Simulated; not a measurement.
# Si4Ag4Gd2, PBE: a self-consistent calculation at fixed positions

Program: an electronic-structure code (development build), plane waves with its own PAW datasets. The cell matches entry 1509806 of the Crystallography Open Database, at 0.974 times its volume per atom.

## Input

Lengths are in Å, energies in eV and positions fractional. Keys for the starting density, mixing and convergence are left out.

```yaml
crystal:
  lattice:
    - [0.0, 4.11424051, 0.0]
    - [2.05712026, -2.05712026, 5.30708283]
    - [-4.11424051, 0.0, 10.61416566]
  atoms:
    - { symbol: Si, position: [0.1875, 0.375, 0.1875] }
    - { symbol: Si, position: [0.6875, 0.375, 0.6875] }
    - { symbol: Si, position: [0.3125, 0.625, 0.3125] }
    - { symbol: Si, position: [0.8125, 0.625, 0.8125] }
    - { symbol: Ag, position: [0.125, 0.25, 0.625] }
    - { symbol: Ag, position: [0.625, 0.25, 0.125] }
    - { symbol: Ag, position: [0.375, 0.75, 0.875] }
    - { symbol: Ag, position: [0.875, 0.75, 0.375] }
    - { symbol: Gd, position: [0.0, 0.0, 0.0] }
    - { symbol: Gd, position: [0.5, 0.0, 0.5] }
kpoints:
  mp_grid: { grid: [5, 5, 3], shift: [0.0, 0.5, 0.0] }
magnetization:
  spin_polarized: true
scf:
  occupations: { method: fermi_dirac }
hamiltonian:
  pseudopotentials: { kind: paw }
  xc: pbe
basis:
  ecutwfc: 420
```

## Result

- Free energy: -51572.6832 eV per cell, -5157.2683 eV per atom (its zero depends on the PAW datasets)
- Energy extrapolated to zero smearing: -51572.6227 eV per cell
- Valence electrons: 128
- k-points at the start of the run: 24
- Spin: collinear
- Total spin moment of the cell: about 13.9 μB

Electrons near each atom are the smooth valence density's integral over a sphere (radii in Å: Si 1.40, Ag 1.40, Gd 1.40). The spheres may overlap, only waves up to 11 Å⁻¹ are summed, and the values aren't ionic charges. The spin moments are the program's own, from other spheres that don't overlap.

| Atom | Electrons | Spin moment, μB |
|---|---|---|
| Si 1 | 3.59 | -0.02 |
| Si 2 | 3.59 | -0.02 |
| Si 3 | 3.59 | -0.02 |
| Si 4 | 3.59 | -0.02 |
| Ag 5 | 18.48 | -0.01 |
| Ag 6 | 18.48 | -0.01 |
| Ag 7 | 18.48 | -0.01 |
| Ag 8 | 18.48 | -0.01 |
| Gd 9 | 15.69 | 6.95 |
| Gd 10 | 15.69 | 6.95 |

Long-wave Fourier components of the smooth valence density, as its integral over the cell times exp(-iG·r), in electrons:

| h k l | d, Å | Re | Im |
|---|---|---|---|
| 0 1 2 | 5.307 | -36.5 | 0.00 |
| 0 1 0 | 3.836 | 19.6 | 0.00 |
| 0 0 2 | 3.836 | 19.6 | 0.00 |
| 1 -1 -1 | 3.836 | 19.7 | 0.00 |
| 1 0 1 | 3.836 | 19.7 | 0.00 |
| 1 0 -1 | 2.909 | -25.3 | 0.00 |
| 1 -1 1 | 2.909 | -25.3 | 0.00 |
| 0 2 2 | 2.683 | 20.8 | 0.00 |
| 0 1 4 | 2.683 | 20.8 | 0.00 |
| 1 1 3 | 2.683 | 20.8 | 0.00 |
| 1 -2 -3 | 2.683 | 20.8 | 0.00 |
| 0 2 4 | 2.654 | 61.2 | 0.00 |
| 1 1 1 | 2.551 | 61.7 | 0.00 |
| 1 -2 -1 | 2.551 | 61.7 | 0.00 |

This state isn't known to be the ground state.
